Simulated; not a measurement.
# Pr3Ga3Mg3, r2SCAN: a self-consistent calculation at fixed positions

Program: an electronic-structure code (development build), plane waves with its own PAW datasets. The cell matches entry 7222784 of the Crystallography Open Database, at 1.023 times its volume per atom.

## Input

Lengths are in Å, energies in eV and positions fractional. Keys for the starting density, mixing and convergence are left out.

```yaml
crystal:
  lattice:
    - [7.5369285, 0.0, 0.0]
    - [-3.76846425, 6.52716752, 0.0]
    - [0.0, 0.0, 4.5660948]
  atoms:
    - { symbol: Pr, position: [0.4232, 0.0, 0.0] }
    - { symbol: Pr, position: [0.5768, 0.5768, 0.0] }
    - { symbol: Pr, position: [0.0, 0.4232, 0.0] }
    - { symbol: Ga, position: [0.0, 0.0, 0.0] }
    - { symbol: Ga, position: [0.3333, 0.6667, 0.5] }
    - { symbol: Ga, position: [0.6667, 0.3333, 0.5] }
    - { symbol: Mg, position: [0.7567, 0.0, 0.5] }
    - { symbol: Mg, position: [0.2433, 0.2433, 0.5] }
    - { symbol: Mg, position: [0.0, 0.7567, 0.5] }
kpoints:
  mp_grid: { grid: [3, 3, 4], shift: [0.0, 0.0, 0.5] }
magnetization:
  spin_polarized: false
scf:
  occupations: { method: methfessel_paxton, width: 0.0175 }
hamiltonian:
  pseudopotentials: { kind: paw }
  xc: r2scan
basis:
  ecutwfc: 500
```

## Result

- Free energy: -37995.6368 eV per cell, -4221.7374 eV per atom (its zero depends on the PAW datasets)
- Energy extrapolated to zero smearing: -37995.6359 eV per cell
- Valence electrons: 108
- k-points at the start of the run: 18 (the crystal's symmetry wasn't imposed)
- Spin: not polarised

Electrons near each atom are the smooth valence density's integral over a sphere (radii in Å: Pr 1.40, Ga 1.40, Mg 1.40). The spheres may overlap, only waves up to 11 Å⁻¹ are summed, and the values aren't ionic charges.

| Atom | Electrons |
|---|---|
| Pr 1 | 10.37 |
| Pr 2 | 10.37 |
| Pr 3 | 10.37 |
| Ga 4 | 12.08 |
| Ga 5 | 12.09 |
| Ga 6 | 12.09 |
| Mg 7 | 8.92 |
| Mg 8 | 8.92 |
| Mg 9 | 8.92 |

Long-wave Fourier components of the smooth valence density, as its integral over the cell times exp(-iG·r), in electrons:

| h k l | d, Å | Re | Im |
|---|---|---|---|
| 1 0 0 | 6.527 | 1.63 | 0.00 |
| 1 -1 0 | 6.527 | 1.62 | 0.00 |
| 0 1 0 | 6.527 | 1.63 | 0.00 |
| 0 0 1 | 4.566 | -10.1 | -0.06 |
| 2 -1 0 | 3.768 | 14.9 | -2.10 |
| 1 1 0 | 3.768 | 14.9 | 2.10 |
| 1 -2 0 | 3.768 | 14.9 | 2.10 |
| 1 0 1 | 3.741 | 6.37 | 0.01 |
| 1 0 -1 | 3.741 | 6.37 | -0.01 |
| 1 -1 1 | 3.741 | 6.39 | 0.01 |
| 1 -1 -1 | 3.741 | 6.39 | -0.01 |
| 0 1 1 | 3.741 | 6.37 | 0.01 |
| 0 1 -1 | 3.741 | 6.37 | -0.01 |
| 2 0 0 | 3.264 | 5.87 | 0.00 |

This state isn't known to be the ground state.
